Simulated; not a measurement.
# PdCoO2Pt, PBE +U: a self-consistent calculation at fixed positions

Program: an electronic-structure code (development build), plane waves with its own PAW datasets. The cell is a crystal's, with a point defect. It was generated, and needn't be a real material.

## Input

Lengths are in Å, energies in eV and positions fractional. Keys for the starting density, mixing and convergence are left out.

```yaml
crystal:
  lattice:
    - [1.545416, 2.679467, -0.006889]
    - [-1.539265, 2.675916, -0.008682]
    - [0.001707, -1.80396, 6.475365]
  atoms:
    - { symbol: Pd, position: [0.013333, 0.986262, 0.992841] }
    - { symbol: Co, position: [0.511731, 0.50322, 0.523156] }
    - { symbol: O, position: [0.113931, 0.096442, 0.336546] }
    - { symbol: O, position: [0.874749, 0.905228, 0.680374] }
    - { symbol: Pt, position: [0.722027, 0.876562, 0.245362] }
kpoints:
  mp_grid: { grid: [7, 7, 3], shift: [0.0, 0.0, 0.5] }
magnetization:
  spin_polarized: true
scf:
  occupations: { method: gaussian, width: 0.2615 }
hamiltonian:
  pseudopotentials: { kind: paw }
  xc: pbe
  hubbard:
    projectors: all-electron-ortho-atomic
    sites:
      - { species: Co, l: d, u: 3.32, j: 0.7 }
      - { species: Pd, l: d, u: 1.38, j: 0.93 }
    double_counting: amf
basis:
  ecutwfc: 420
```

## Result

- Free energy: -25746.4034 eV per cell, -5149.2807 eV per atom (its zero depends on the PAW datasets)
- Energy extrapolated to zero smearing: -25746.3553 eV per cell
- Valence electrons: 65
- k-points at the start of the run: 74
- Spin: collinear
- Total spin moment of the cell: about 1.0 μB

Electrons near each atom are the smooth valence density's integral over a sphere (radii in Å: Pd 1.40, Co 1.39, O 0.95, Pt 1.40). The spheres may overlap, only waves up to 11 Å⁻¹ are summed, and the values aren't ionic charges. The spin moments are the program's own, from other spheres that don't overlap.

| Atom | Electrons | Spin moment, μB |
|---|---|---|
| Pd 1 | 17.85 | -0.06 |
| Co 2 | 17.08 | 0.90 |
| O 3 | 6.34 | 0.02 |
| O 4 | 5.67 | 0.04 |
| Pt 5 | 19.01 | -0.02 |

Long-wave Fourier components of the smooth valence density, as its integral over the cell times exp(-iG·r), in electrons:

| h k l | d, Å | Re | Im |
|---|---|---|---|
| 0 0 1 | 6.470 | -4.10 | -12.5 |
| 0 0 2 | 3.235 | 8.17 | -2.95 |
| 1 1 -1 | 2.655 | -1.05 | -8.23 |
| 1 0 0 | 2.650 | 2.89 | 9.66 |
| 0 1 0 | 2.644 | 12.0 | 7.67 |
| 1 0 -1 | 2.581 | 14.4 | -1.72 |
| 1 1 0 | 2.577 | 15.7 | 4.53 |
| 0 1 -1 | 2.577 | 16.2 | 8.60 |
| 1 1 -2 | 2.350 | 19.6 | -4.82 |
| 1 0 1 | 2.341 | 20.9 | -0.92 |
| 0 1 1 | 2.336 | 19.1 | -5.83 |
| 1 0 -2 | 2.205 | -7.36 | -12.0 |
| 0 1 -2 | 2.204 | -13.2 | -8.13 |
| 1 1 1 | 2.198 | -3.81 | 9.22 |

This state isn't known to be the ground state.
